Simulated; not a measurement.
# Cl8Pa2, PBE: a self-consistent calculation at fixed positions

Program: an electronic-structure code (development build), plane waves with its own PAW datasets. The cell matches entry 4031206 of the Crystallography Open Database, at 0.988 times its volume per atom.

## Input

Lengths are in Å, energies in eV and positions fractional. Keys for the starting density, mixing and convergence are left out.

```yaml
crystal:
  lattice:
    - [-4.170974, 4.170974, 3.724849]
    - [4.170974, -4.170974, 3.724849]
    - [4.170974, 4.170974, -3.724849]
  atoms:
    - { symbol: Cl, position: [0.352, 0.795, 0.557] }
    - { symbol: Cl, position: [0.795, 0.738, 0.443] }
    - { symbol: Cl, position: [0.738, 0.795, 0.943] }
    - { symbol: Cl, position: [0.795, 0.352, 0.057] }
    - { symbol: Cl, position: [0.648, 0.205, 0.443] }
    - { symbol: Cl, position: [0.205, 0.648, 0.943] }
    - { symbol: Cl, position: [0.262, 0.205, 0.057] }
    - { symbol: Cl, position: [0.205, 0.262, 0.557] }
    - { symbol: Pa, position: [0.125, 0.875, 0.25] }
    - { symbol: Pa, position: [0.875, 0.125, 0.75] }
kpoints:
  mp_grid: { grid: [3, 3, 3], shift: [0.5, 0.5, 0.5] }
magnetization:
  spin_polarized: false
scf:
  occupations: { method: fermi_dirac }
  lower_state_search: "off"
hamiltonian:
  pseudopotentials: { kind: paw }
  xc: pbe
basis:
  ecutwfc: 420
```

## Result

- Free energy: -35950.1287 eV per cell, -3595.0129 eV per atom (its zero depends on the PAW datasets)
- Energy extrapolated to zero smearing: -35949.8457 eV per cell
- Valence electrons: 82
- k-points at the start of the run: 6
- Spin: not polarised

Electrons near each atom are the smooth valence density's integral over a sphere (radii in Å: Cl 1.28, Pa 1.40). The spheres may overlap, only waves up to 11 Å⁻¹ are summed, and the values aren't ionic charges.

| Atom | Electrons |
|---|---|
| Cl 1 | 6.26 |
| Cl 2 | 6.26 |
| Cl 3 | 6.26 |
| Cl 4 | 6.26 |
| Cl 5 | 6.26 |
| Cl 6 | 6.26 |
| Cl 7 | 6.26 |
| Cl 8 | 6.26 |
| Pa 9 | 9.66 |
| Pa 10 | 9.66 |

Long-wave Fourier components of the smooth valence density, as its integral over the cell times exp(-iG·r), in electrons:

| h k l | d, Å | Re | Im |
|---|---|---|---|
| 0 1 0 | 5.556 | 11.6 | 0.00 |
| 0 1 -1 | 5.556 | -11.6 | 0.00 |
| 1 0 0 | 5.556 | 11.6 | 0.00 |
| 1 0 -1 | 5.556 | 11.6 | 0.00 |
| 1 -1 1 | 4.171 | -19.1 | 0.00 |
| 1 -1 -1 | 4.171 | 19.1 | 0.00 |
| 1 -2 0 | 3.336 | 0.91 | 0.00 |
| 2 -1 -1 | 3.336 | -0.91 | 0.00 |
| 0 1 1 | 3.336 | -0.91 | 0.00 |
| 0 1 -2 | 3.336 | 0.91 | 0.00 |
| 1 0 1 | 3.336 | 0.91 | 0.00 |
| 1 0 -2 | 3.336 | 0.91 | 0.00 |
| 1 -2 1 | 3.336 | 0.91 | 0.00 |
| 2 -1 0 | 3.336 | 0.91 | 0.00 |

This state isn't known to be the ground state.
